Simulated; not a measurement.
# Cr2Sb4, PBE: a self-consistent calculation at fixed positions

Program: an electronic-structure code (development build), plane waves with its own PAW datasets. The cell is strained, with displaced atoms. It was generated, and needn't be a real material.

## Input

Lengths are in Å, energies in eV and positions fractional. Keys for the starting density, mixing and convergence are left out.

```yaml
crystal:
  lattice:
    - [5.895531, 0.082585, 0.009383]
    - [0.09418, 6.857346, -0.110382]
    - [0.005093, -0.052535, 3.225773]
  atoms:
    - { symbol: Cr, position: [0.998136, 0.995606, 0.990905] }
    - { symbol: Cr, position: [0.512546, 0.49342, 0.502632] }
    - { symbol: Sb, position: [0.156429, 0.346604, 0.018041] }
    - { symbol: Sb, position: [0.82468, 0.629369, 0.993396] }
    - { symbol: Sb, position: [0.675683, 0.134585, 0.499931] }
    - { symbol: Sb, position: [0.317379, 0.868023, 0.502278] }
kpoints:
  mp_grid: { grid: [3, 3, 6], shift: [0.5, 0.5, 0.0] }
magnetization:
  spin_polarized: false
scf:
  occupations: { method: fermi_dirac }
  lower_state_search: "off"
hamiltonian:
  pseudopotentials: { kind: paw }
  xc: pbe
basis:
  ecutwfc: 420
```

## Result

- Free energy: -32691.5584 eV per cell, -5448.5931 eV per atom (its zero depends on the PAW datasets)
- Energy extrapolated to zero smearing: -32691.4058 eV per cell
- Valence electrons: 88
- k-points at the start of the run: 28
- Spin: not polarised

Electrons near each atom are the smooth valence density's integral over a sphere (radii in Å: Cr 1.40, Sb 1.40). The spheres may overlap, only waves up to 11 Å⁻¹ are summed, and the values aren't ionic charges.

| Atom | Electrons |
|---|---|
| Cr 1 | 13.51 |
| Cr 2 | 13.31 |
| Sb 3 | 13.18 |
| Sb 4 | 13.24 |
| Sb 5 | 13.23 |
| Sb 6 | 13.21 |

Long-wave Fourier components of the smooth valence density, as the integral over the cell of the density times exp(-iG·r), in electrons:

| h k l | d, Å | Re | Im |
|---|---|---|---|
| 0 1 0 | 6.853 | 1.09 | -1.58 |
| 1 0 0 | 5.894 | 1.91 | 1.66 |
| 1 1 0 | 4.531 | 9.38 | -2.94 |
| 1 -1 0 | 4.408 | 9.03 | -2.37 |
| 0 2 0 | 3.426 | 14.3 | 0.82 |
| 0 0 1 | 3.224 | -0.04 | 0.18 |
| 1 2 0 | 2.999 | 29.6 | 3.40 |
| 0 1 -1 | 2.955 | -2.98 | -0.84 |
| 2 0 0 | 2.947 | -1.20 | -2.78 |
| 1 -2 0 | 2.927 | -31.0 | 2.07 |
| 0 1 1 | 2.882 | -5.15 | 0.71 |
| 1 0 1 | 2.833 | 32.8 | 0.01 |
| 1 0 -1 | 2.824 | 34.7 | 0.11 |
| 2 1 0 | 2.735 | -22.1 | -0.26 |

This state isn't known to be the ground state. Spin polarisation was switched off, and a magnetic state may lie much lower.
